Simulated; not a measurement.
# K2La2Ti2O8, r2SCAN: a self-consistent calculation at fixed positions

Program: an electronic-structure code (development build), plane waves with its own PAW datasets. The cell matches entry 2229871 of the Crystallography Open Database, at 1.005 times its volume per atom.

## Input

Lengths are in Å, energies in eV and positions fractional. Keys for the starting density, mixing and convergence are left out.

```yaml
crystal:
  lattice:
    - [3.847943, 0.0, 0.0]
    - [0.0, 3.847943, 0.0]
    - [0.0, 0.0, 13.491914]
  atoms:
    - { symbol: K, position: [0.25, 0.25, 0.595] }
    - { symbol: K, position: [0.75, 0.75, 0.405] }
    - { symbol: La, position: [0.25, 0.25, 0.89446] }
    - { symbol: La, position: [0.75, 0.75, 0.10554] }
    - { symbol: Ti, position: [0.75, 0.75, 0.74203] }
    - { symbol: Ti, position: [0.25, 0.25, 0.25797] }
    - { symbol: O, position: [0.75, 0.25, 0.7723] }
    - { symbol: O, position: [0.25, 0.75, 0.7723] }
    - { symbol: O, position: [0.25, 0.75, 0.2277] }
    - { symbol: O, position: [0.75, 0.25, 0.2277] }
    - { symbol: O, position: [0.25, 0.25, 0.3897] }
    - { symbol: O, position: [0.75, 0.75, 0.6103] }
    - { symbol: O, position: [0.25, 0.25, 0.0681] }
    - { symbol: O, position: [0.75, 0.75, 0.9319] }
kpoints:
  mp_grid: { grid: [5, 5, 2], shift: [0.0, 0.0, 0.5] }
magnetization:
  spin_polarized: false
scf:
  occupations: { method: cold, width: 0.0551 }
  lower_state_search: "off"
hamiltonian:
  pseudopotentials: { kind: paw }
  xc: r2scan
basis:
  ecutwfc: 500
```

## Result

- Free energy: -25196.6055 eV per cell, -1799.7575 eV per atom (its zero depends on the PAW datasets)
- Energy extrapolated to zero smearing: -25196.6055 eV per cell
- Valence electrons: 112
- k-points at the start of the run: 6
- Spin: not polarised

Electrons near each atom are the smooth valence density's integral over a sphere (radii in Å: K 1.40, La 1.40, Ti 1.40, O 0.95). The spheres may overlap, only waves up to 11 Å⁻¹ are summed, and the values aren't ionic charges.

| Atom | Electrons |
|---|---|
| K 1 | 7.89 |
| K 2 | 7.89 |
| La 3 | 8.20 |
| La 4 | 8.20 |
| Ti 5 | 12.04 |
| Ti 6 | 12.04 |
| O 7 | 5.79 |
| O 8 | 5.79 |
| O 9 | 5.79 |
| O 10 | 5.79 |
| O 11 | 5.70 |
| O 12 | 5.70 |
| O 13 | 5.66 |
| O 14 | 5.66 |

Long-wave Fourier components of the smooth valence density, as its integral over the cell times exp(-iG·r), in electrons:

| h k l | d, Å | Re | Im |
|---|---|---|---|
| 0 0 1 | 13.492 | 5.80 | 0.00 |
| 0 0 2 | 6.746 | -23.4 | 0.00 |
| 0 0 3 | 4.497 | -0.11 | 0.00 |
| 0 1 1 | 3.700 | -13.8 | 0.00 |
| 0 1 -1 | 3.700 | 13.8 | 0.00 |
| 1 0 1 | 3.700 | -13.8 | 0.00 |
| 1 0 -1 | 3.700 | 13.8 | 0.00 |
| 0 0 4 | 3.373 | 4.46 | 0.00 |
| 0 1 2 | 3.342 | 2.72 | 0.00 |
| 0 1 -2 | 3.342 | -2.72 | 0.00 |
| 1 0 2 | 3.342 | 2.72 | 0.00 |
| 1 0 -2 | 3.342 | -2.72 | 0.00 |
| 0 1 3 | 2.924 | 14.0 | 0.00 |
| 0 1 -3 | 2.924 | -14.0 | 0.00 |

This state isn't known to be the ground state.
